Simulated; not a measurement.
# Si2Os2Nd, r2SCAN: a self-consistent calculation at fixed positions

Program: an electronic-structure code (development build), plane waves with its own PAW datasets. The cell is a slab in vacuum. It was generated, and needn't be a real material.

## Input

Lengths are in Å, energies in eV and positions fractional. Keys for the starting density, mixing and convergence are left out.

```yaml
crystal:
  lattice:
    - [4.230529, 0.0, 0.0]
    - [-0.243021, 4.159555, 0.0]
    - [0.0, 0.0, 20.74110621]
  atoms:
    - { symbol: Si, position: [0.676003, 0.687409, 0.53216953] }
    - { symbol: Si, position: [0.680732, 0.664875, 0.40981421] }
    - { symbol: Os, position: [0.187496, 0.647855, 0.58802938] }
    - { symbol: Os, position: [0.680194, 0.147798, 0.59018579] }
    - { symbol: Nd, position: [0.198027, 0.169753, 0.4645766] }
kpoints:
  mp_grid: { grid: [4, 4, 1], shift: [0.5, 0.0, 0.0] }
magnetization:
  spin_polarized: false
scf:
  occupations: { method: cold, width: 0.0187 }
hamiltonian:
  pseudopotentials: { kind: paw }
  xc: r2scan
efield:
  axis: 3
  dipole_correction: true
basis:
  ecutwfc: 500
```

## Result

- Free energy: -31411.4910 eV per cell, -6282.2982 eV per atom (its zero depends on the PAW datasets)
- Energy extrapolated to zero smearing: -31411.4910 eV per cell
- Valence electrons: 54
- k-points at the start of the run: 8
- Spin: not polarised

Electrons near each atom are the smooth valence density's integral over a sphere (radii in Å: Si 1.40, Os 1.40, Nd 1.40). The spheres may overlap, only waves up to 11 Å⁻¹ are summed, and the values aren't ionic charges.

| Atom | Electrons |
|---|---|
| Si 1 | 4.02 |
| Si 2 | 3.01 |
| Os 3 | 14.68 |
| Os 4 | 14.70 |
| Nd 5 | 11.42 |

Long-wave Fourier components of the smooth valence density, as its integral over the cell times exp(-iG·r), in electrons:

| h k l | d, Å | Re | Im |
|---|---|---|---|
| 0 0 1 | 20.741 | -47.2 | 12.4 |
| 0 0 2 | 10.371 | 29.7 | -19.9 |
| 0 0 3 | 6.914 | -8.43 | 19.7 |
| 0 0 4 | 5.185 | -9.32 | -12.4 |
| 1 0 0 | 4.223 | 0.55 | -5.03 |
| 0 1 0 | 4.160 | 2.51 | -4.14 |
| 0 0 5 | 4.148 | 18.8 | 1.16 |
| 1 0 1 | 4.138 | -1.97 | 4.50 |
| 1 0 -1 | 4.138 | 0.45 | 5.81 |
| 0 1 1 | 4.078 | -3.54 | 3.76 |
| 0 1 -1 | 4.078 | -1.47 | 4.61 |
| 1 0 2 | 3.911 | 3.71 | -4.11 |
| 1 0 -2 | 3.911 | -1.23 | -6.63 |
| 0 1 2 | 3.861 | 4.77 | -3.17 |

A later search on this cell and these settings reached a state 1.9 meV per atom lower, so the state above isn't the ground state.
